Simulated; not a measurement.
# Be4B2, PBE: a self-consistent calculation at fixed positions

Program: an electronic-structure code (development build), plane waves with its own PAW datasets. The cell is a known structure type with other elements put in, then strained and with its atoms displaced. It was generated, and needn't be a real material.

## Input

Lengths are in Å, energies in eV and positions fractional. Keys for the starting density, mixing and convergence are left out.

```yaml
crystal:
  lattice:
    - [-2.203949, 2.342238, 1.922078]
    - [2.343595, -2.321779, 2.065262]
    - [2.197128, 2.314958, -1.8975]
  atoms:
    - { symbol: Be, position: [0.664782, 0.162288, 0.831626] }
    - { symbol: Be, position: [0.17409, 0.342632, 0.501496] }
    - { symbol: Be, position: [0.334275, 0.833756, 0.167812] }
    - { symbol: Be, position: [0.833442, 0.659894, 0.501831] }
    - { symbol: B, position: [0.236, 0.232616, 0.997331] }
    - { symbol: B, position: [0.746644, 0.735641, 0.001261] }
kpoints:
  mp_grid: { grid: [6, 6, 6], shift: [0.5, 0.5, 0.5] }
magnetization:
  spin_polarized: false
scf:
  occupations: { method: fermi_dirac, width: 0.0727 }
  lower_state_search: "off"
hamiltonian:
  pseudopotentials: { kind: paw }
  xc: pbe
basis:
  ecutwfc: 420
```

## Result

- Free energy: -681.2313 eV per cell, -113.5386 eV per atom (its zero depends on the PAW datasets)
- Energy extrapolated to zero smearing: -681.2201 eV per cell
- Valence electrons: 14
- k-points at the start of the run: 108
- Spin: not polarised

Electrons near each atom are the smooth valence density's integral over a sphere (radii in Å: Be 1.31, B 1.15). The spheres may overlap, only waves up to 11 Å⁻¹ are summed, and the values aren't ionic charges.

| Atom | Electrons |
|---|---|
| Be 1 | 2.72 |
| Be 2 | 2.72 |
| Be 3 | 2.72 |
| Be 4 | 2.75 |
| B 5 | 3.26 |
| B 6 | 3.26 |

Long-wave Fourier components of the smooth valence density, as its integral over the cell times exp(-iG·r), in electrons:

| h k l | d, Å | Re | Im |
|---|---|---|---|
| 1 -1 0 | 3.254 | 2.39 | -0.15 |
| 0 0 1 | 3.242 | 2.40 | 0.03 |
| 0 1 0 | 3.103 | -0.02 | 0.02 |
| 1 0 0 | 3.041 | 0.05 | -0.01 |
| 0 1 -1 | 3.010 | 0.07 | -0.01 |
| 1 0 -1 | 2.889 | 0.09 | 0.01 |
| 1 -1 1 | 2.329 | 1.14 | -0.06 |
| 1 -1 -1 | 2.266 | 1.06 | -0.08 |
| 1 1 -1 | 1.990 | -0.88 | -0.21 |
| 1 0 1 | 1.868 | -0.05 | 0.00 |
| 0 1 1 | 1.865 | 0.09 | 0.00 |
| 1 -2 0 | 1.862 | -0.08 | 0.00 |
| 1 -2 1 | 1.857 | 0.05 | 0.00 |
| 2 -1 0 | 1.822 | 0.04 | 0.00 |

This state isn't known to be the ground state.
